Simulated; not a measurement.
# Cl4Be2, r2SCAN: a self-consistent calculation at fixed positions

Program: an electronic-structure code (development build), plane waves with its own PAW datasets. The cell is a slab in vacuum. It was generated, and needn't be a real material.

## Input

Lengths are in Å, energies in eV and positions fractional. Keys for the starting density, mixing and convergence are left out.

```yaml
crystal:
  lattice:
    - [5.176201, 0.0, 0.0]
    - [-2.623846, 8.912715, 0.0]
    - [0.0, 0.0, 19.6233885]
  atoms:
    - { symbol: Cl, position: [0.984827, 0.122639, 0.45482582] }
    - { symbol: Cl, position: [0.665495, 0.331454, 0.56684341] }
    - { symbol: Cl, position: [0.209066, 0.51982, 0.50458272] }
    - { symbol: Cl, position: [0.388245, 0.936069, 0.51200624] }
    - { symbol: Be, position: [0.252363, 0.951012, 0.43315659] }
    - { symbol: Be, position: [0.746929, 0.936091, 0.44486787] }
kpoints:
  mp_grid: { grid: [4, 2, 1], shift: [0.0, 0.5, 0.0] }
magnetization:
  spin_polarized: false
scf:
  occupations: { method: gaussian, width: 0.1464 }
  lower_state_search: "off"
hamiltonian:
  pseudopotentials: { kind: paw }
  xc: r2scan
efield:
  axis: 3
  dipole_correction: true
basis:
  ecutwfc: 500
```

## Result

- Free energy: -4518.8988 eV per cell, -753.1498 eV per atom (its zero depends on the PAW datasets)
- Energy extrapolated to zero smearing: -4518.8396 eV per cell
- Valence electrons: 32
- k-points at the start of the run: 4
- Spin: not polarised

Electrons near each atom are the smooth valence density's integral over a sphere (radii in Å: Cl 1.28, Be 1.31). The spheres may overlap, only waves up to 11 Å⁻¹ are summed, and the values aren't ionic charges.

| Atom | Electrons |
|---|---|
| Cl 1 | 6.25 |
| Cl 2 | 5.93 |
| Cl 3 | 5.95 |
| Cl 4 | 6.33 |
| Be 5 | 2.14 |
| Be 6 | 1.91 |

Long-wave Fourier components of the smooth valence density, as its integral over the cell times exp(-iG·r), in electrons:

| h k l | d, Å | Re | Im |
|---|---|---|---|
| 0 0 1 | 19.623 | -30.2 | 0.30 |
| 0 0 2 | 9.812 | 25.4 | -0.55 |
| 0 1 0 | 8.913 | 3.53 | -5.84 |
| 0 1 1 | 8.115 | -2.03 | 1.81 |
| 0 1 -1 | 8.115 | -4.60 | 8.56 |
| 0 1 2 | 6.597 | 0.74 | 2.46 |
| 0 1 -2 | 6.597 | 4.79 | -9.26 |
| 0 0 3 | 6.541 | -18.8 | 0.65 |
| 0 1 3 | 5.273 | -0.08 | -5.95 |
| 0 1 -3 | 5.273 | -4.01 | 7.89 |
| 1 -1 0 | 4.976 | -6.44 | 2.88 |
| 1 0 0 | 4.965 | -0.07 | -3.57 |
| 0 0 4 | 4.906 | 12.3 | -0.53 |
| 1 -1 1 | 4.824 | 9.19 | -5.61 |

This state isn't known to be the ground state.
